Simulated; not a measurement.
# O2Sb4Ba4Mn4, PBE +U: a self-consistent calculation at fixed positions

Program: an electronic-structure code (development build), plane waves with its own PAW datasets. The cell is strained, with displaced atoms. It was generated, and needn't be a real material.

## Input

Lengths are in Å, energies in eV and positions fractional. Keys for the starting density, mixing and convergence are left out.

```yaml
crystal:
  lattice:
    - [4.559559, -0.065444, 0.033667]
    - [-2.336455, 4.134849, -0.034899]
    - [0.143245, -0.088758, 19.375705]
  atoms:
    - { symbol: O, position: [0.345153, 0.654815, 0.752536], spin: 0.0 }
    - { symbol: O, position: [0.65284, 0.324909, 0.250448], spin: 0.0 }
    - { symbol: Sb, position: [0.341961, 0.633608, 0.392012], spin: 0.0 }
    - { symbol: Sb, position: [0.674642, 0.326894, 0.88358], spin: 0.0 }
    - { symbol: Sb, position: [0.374784, 0.714595, 0.120708], spin: 0.0 }
    - { symbol: Sb, position: [0.668269, 0.354802, 0.61306], spin: 0.0 }
    - { symbol: Ba, position: [0.018065, 0.003705, 0.255494], spin: 0.0 }
    - { symbol: Ba, position: [0.950764, 0.975009, 0.755981], spin: 0.0 }
    - { symbol: Ba, position: [0.992565, 0.011977, 0.00036], spin: 0.0 }
    - { symbol: Ba, position: [0.049576, 0.034695, 0.495551], spin: 0.0 }
    - { symbol: Mn, position: [0.370968, 0.691593, 0.652807], spin: 4.5 }
    - { symbol: Mn, position: [0.727119, 0.366158, 0.158636], spin: 4.5 }
    - { symbol: Mn, position: [0.301579, 0.685735, 0.84601], spin: -4.5 }
    - { symbol: Mn, position: [0.695991, 0.356678, 0.357691], spin: -4.5 }
kpoints:
  mp_grid: { grid: [5, 5, 1], shift: [0.0, 0.5, 0.5] }
magnetization:
  spin_polarized: true
scf:
  occupations: { method: fermi_dirac }
hamiltonian:
  pseudopotentials: { kind: paw }
  xc: pbe
  hubbard:
    projectors: all-electron-ortho-atomic
    sites: [{ species: Mn, l: d, u_eff: 4.16 }]
basis:
  ecutwfc: 420
```

## Result

- Free energy: -66469.2605 eV per cell, -4747.8043 eV per atom (its zero depends on the PAW datasets)
- Energy extrapolated to zero smearing: -66469.2512 eV per cell
- Valence electrons: 172
- k-points at the start of the run: 13
- Spin: collinear
- Total spin moment of the cell: about 0.0 μB

Electrons near each atom are the smooth valence density's integral over a sphere (radii in Å: O 0.95, Sb 1.40, Ba 1.40, Mn 1.40). The spheres may overlap, only waves up to 11 Å⁻¹ are summed, and the values aren't ionic charges. The spin moments are the program's own, from other spheres that don't overlap.

| Atom | Electrons | Spin moment, μB |
|---|---|---|
| O 1 | 5.79 | -0.02 |
| O 2 | 5.76 | 0.02 |
| Sb 3 | 13.37 | 0.03 |
| Sb 4 | 13.33 | 0.02 |
| Sb 5 | 13.30 | -0.03 |
| Sb 6 | 13.28 | -0.03 |
| Ba 7 | 7.45 | 0.00 |
| Ba 8 | 7.48 | 0.00 |
| Ba 9 | 7.36 | 0.00 |
| Ba 10 | 7.41 | 0.00 |
| Mn 11 | 14.20 | 3.77 |
| Mn 12 | 14.52 | 3.52 |
| Mn 13 | 14.50 | -3.56 |
| Mn 14 | 14.10 | -3.93 |

Long-wave Fourier components of the smooth valence density, as its integral over the cell times exp(-iG·r), in electrons:

| h k l | d, Å | Re | Im |
|---|---|---|---|
| 0 0 1 | 19.374 | -2.19 | 0.13 |
| 0 0 2 | 9.687 | -23.3 | 2.50 |
| 0 0 3 | 6.458 | -5.00 | -1.94 |
| 0 0 4 | 4.843 | -49.3 | 4.98 |
| 0 1 0 | 4.101 | -30.5 | 3.17 |
| 1 -1 0 | 4.032 | -30.8 | 0.99 |
| 0 1 -1 | 4.019 | 23.4 | -0.27 |
| 0 1 1 | 4.005 | -12.4 | 5.23 |
| 1 -1 1 | 3.961 | -21.6 | -0.58 |
| 1 0 0 | 3.937 | -27.3 | 5.02 |
| 1 -1 -1 | 3.934 | 9.86 | 1.36 |
| 0 0 5 | 3.875 | 9.16 | -1.85 |
| 1 0 1 | 3.865 | 20.9 | -2.08 |
| 1 0 -1 | 3.852 | -13.6 | 4.55 |

This state isn't known to be the ground state.
